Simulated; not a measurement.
# Rb4P6, r2SCAN: a self-consistent calculation at fixed positions

Program: an electronic-structure code (development build), plane waves with its own PAW datasets. The cell is strained, with displaced atoms. It was generated, and needn't be a real material.

## Input

Lengths are in Å, energies in eV and positions fractional. Keys for the starting density, mixing and convergence are left out.

```yaml
crystal:
  lattice:
    - [-4.934709, -0.040997, 4.674889]
    - [4.863512, 0.055575, 4.598705]
    - [0.037669, 7.515179, 4.648632]
  atoms:
    - { symbol: Rb, position: [0.709496, 0.293129, 0.992946] }
    - { symbol: Rb, position: [0.288889, 0.701213, 0.019504] }
    - { symbol: Rb, position: [0.727484, 0.27257, 0.51041] }
    - { symbol: Rb, position: [0.245882, 0.763462, 0.484141] }
    - { symbol: P, position: [0.166574, 0.130463, 0.176485] }
    - { symbol: P, position: [0.292036, 0.284021, 0.836202] }
    - { symbol: P, position: [0.865515, 0.85163, 0.866429] }
    - { symbol: P, position: [0.707444, 0.713426, 0.157068] }
    - { symbol: P, position: [0.886301, 0.860792, 0.277434] }
    - { symbol: P, position: [0.147461, 0.13326, 0.693777] }
kpoints:
  mp_grid: { grid: [3, 3, 3], shift: [0.5, 0.0, 0.0] }
magnetization:
  spin_polarized: false
scf:
  occupations: { method: fermi_dirac, width: 0.0718 }
  lower_state_search: "off"
hamiltonian:
  pseudopotentials: { kind: paw }
  xc: r2scan
basis:
  ecutwfc: 500
```

## Result

- Free energy: -17671.1117 eV per cell, -1767.1112 eV per atom (its zero depends on the PAW datasets)
- Energy extrapolated to zero smearing: -17671.1103 eV per cell
- Valence electrons: 66
- k-points at the start of the run: 14
- Spin: not polarised

Electrons near each atom are the smooth valence density's integral over a sphere (radii in Å: Rb 1.40, P 1.39). The spheres may overlap, only waves up to 11 Å⁻¹ are summed, and the values aren't ionic charges.

| Atom | Electrons |
|---|---|
| Rb 1 | 7.47 |
| Rb 2 | 7.47 |
| Rb 3 | 7.46 |
| Rb 4 | 7.47 |
| P 5 | 4.38 |
| P 6 | 4.31 |
| P 7 | 4.60 |
| P 8 | 4.55 |
| P 9 | 4.54 |
| P 10 | 4.47 |

Long-wave Fourier components of the smooth valence density, as its integral over the cell times exp(-iG·r), in electrons:

| h k l | d, Å | Re | Im |
|---|---|---|---|
| 0 0 1 | 7.507 | 7.20 | -1.56 |
| 1 0 0 | 6.210 | 3.64 | -1.13 |
| 1 0 1 | 6.159 | 1.94 | 0.68 |
| 0 1 1 | 6.141 | 6.56 | 0.64 |
| 0 1 0 | 6.070 | 4.07 | 0.39 |
| 1 -1 0 | 4.898 | -3.10 | -4.31 |
| 1 1 1 | 4.636 | -5.57 | 0.92 |
| 1 -1 -1 | 4.139 | 5.84 | 1.80 |
| 1 -1 1 | 4.066 | 5.97 | 2.20 |
| 1 0 -1 | 4.050 | -5.12 | 1.34 |
| 0 1 2 | 4.037 | -8.64 | 0.61 |
| 1 0 2 | 4.007 | -8.39 | 2.39 |
| 0 1 -1 | 3.976 | -9.56 | 1.34 |
| 1 1 2 | 3.951 | 14.8 | 0.49 |

This state isn't known to be the ground state.
